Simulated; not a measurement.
# Ru4S8, a composed functional: a self-consistent calculation at fixed positions

Program: an electronic-structure code (development build), plane waves with its own PAW datasets. The cell matches entry 9014377 of the Crystallography Open Database, at 0.985 times its volume per atom.

## Input

Lengths are in Å, energies in eV and positions fractional. Keys for the starting density, mixing and convergence are left out.

```yaml
crystal:
  lattice:
    - [5.54187403, 0.0, 0.0]
    - [0.0, 5.54187403, 0.0]
    - [0.0, 0.0, 5.54187403]
  atoms:
    - { symbol: Ru, position: [0.0, 0.0, 0.0] }
    - { symbol: Ru, position: [0.5, 0.0, 0.5] }
    - { symbol: Ru, position: [0.5, 0.5, 0.0] }
    - { symbol: Ru, position: [0.0, 0.5, 0.5] }
    - { symbol: S, position: [0.625, 0.625, 0.625] }
    - { symbol: S, position: [0.875, 0.375, 0.125] }
    - { symbol: S, position: [0.125, 0.875, 0.375] }
    - { symbol: S, position: [0.375, 0.125, 0.875] }
    - { symbol: S, position: [0.375, 0.375, 0.375] }
    - { symbol: S, position: [0.125, 0.625, 0.875] }
    - { symbol: S, position: [0.875, 0.125, 0.625] }
    - { symbol: S, position: [0.625, 0.875, 0.125] }
kpoints:
  mp_grid: { grid: [3, 3, 3], shift: [0.5, 0.5, 0.5] }
magnetization:
  spin_polarized: false
scf:
  occupations: { method: fermi_dirac }
  lower_state_search: "off"
hamiltonian:
  pseudopotentials: { kind: paw }
  xc: { exchange: slater, correlation: pbe }
basis:
  ecutwfc: 420
```

## Result

- Free energy: -29672.6036 eV per cell, -2472.7170 eV per atom (its zero depends on the PAW datasets)
- Energy extrapolated to zero smearing: -29672.5840 eV per cell
- Valence electrons: 112
- k-points at the start of the run: 4
- Spin: not polarised

Electrons near each atom are the smooth valence density's integral over a sphere (radii in Å: Ru 1.40, S 1.32). The spheres may overlap, only waves up to 11 Å⁻¹ are summed, and the values aren't ionic charges.

| Atom | Electrons |
|---|---|
| Ru 1 | 15.80 |
| Ru 2 | 15.80 |
| Ru 3 | 15.80 |
| Ru 4 | 15.80 |
| S 5 | 5.60 |
| S 6 | 5.60 |
| S 7 | 5.60 |
| S 8 | 5.60 |
| S 9 | 5.60 |
| S 10 | 5.60 |
| S 11 | 5.60 |
| S 12 | 5.60 |

Long-wave Fourier components of the smooth valence density, as its integral over the cell times exp(-iG·r), in electrons:

| h k l | d, Å | Re | Im |
|---|---|---|---|
| 1 1 1 | 3.200 | 32.8 | 0.00 |
| 1 1 -1 | 3.200 | 32.8 | 0.00 |
| 1 -1 1 | 3.200 | 32.8 | 0.00 |
| 1 -1 -1 | 3.200 | 32.8 | 0.00 |
| 0 0 2 | 2.771 | 35.6 | 0.00 |
| 0 2 0 | 2.771 | 35.6 | 0.00 |
| 2 0 0 | 2.771 | 35.6 | 0.00 |
| 0 2 1 | 2.478 | 9.31 | 0.00 |
| 0 2 -1 | 2.478 | -9.31 | 0.00 |
| 1 0 2 | 2.478 | 9.31 | 0.00 |
| 1 0 -2 | 2.478 | -9.31 | 0.00 |
| 2 1 0 | 2.478 | 9.31 | 0.00 |
| 2 -1 0 | 2.478 | -9.31 | 0.00 |
| 1 1 2 | 2.263 | -5.15 | 0.00 |

This state isn't known to be the ground state.
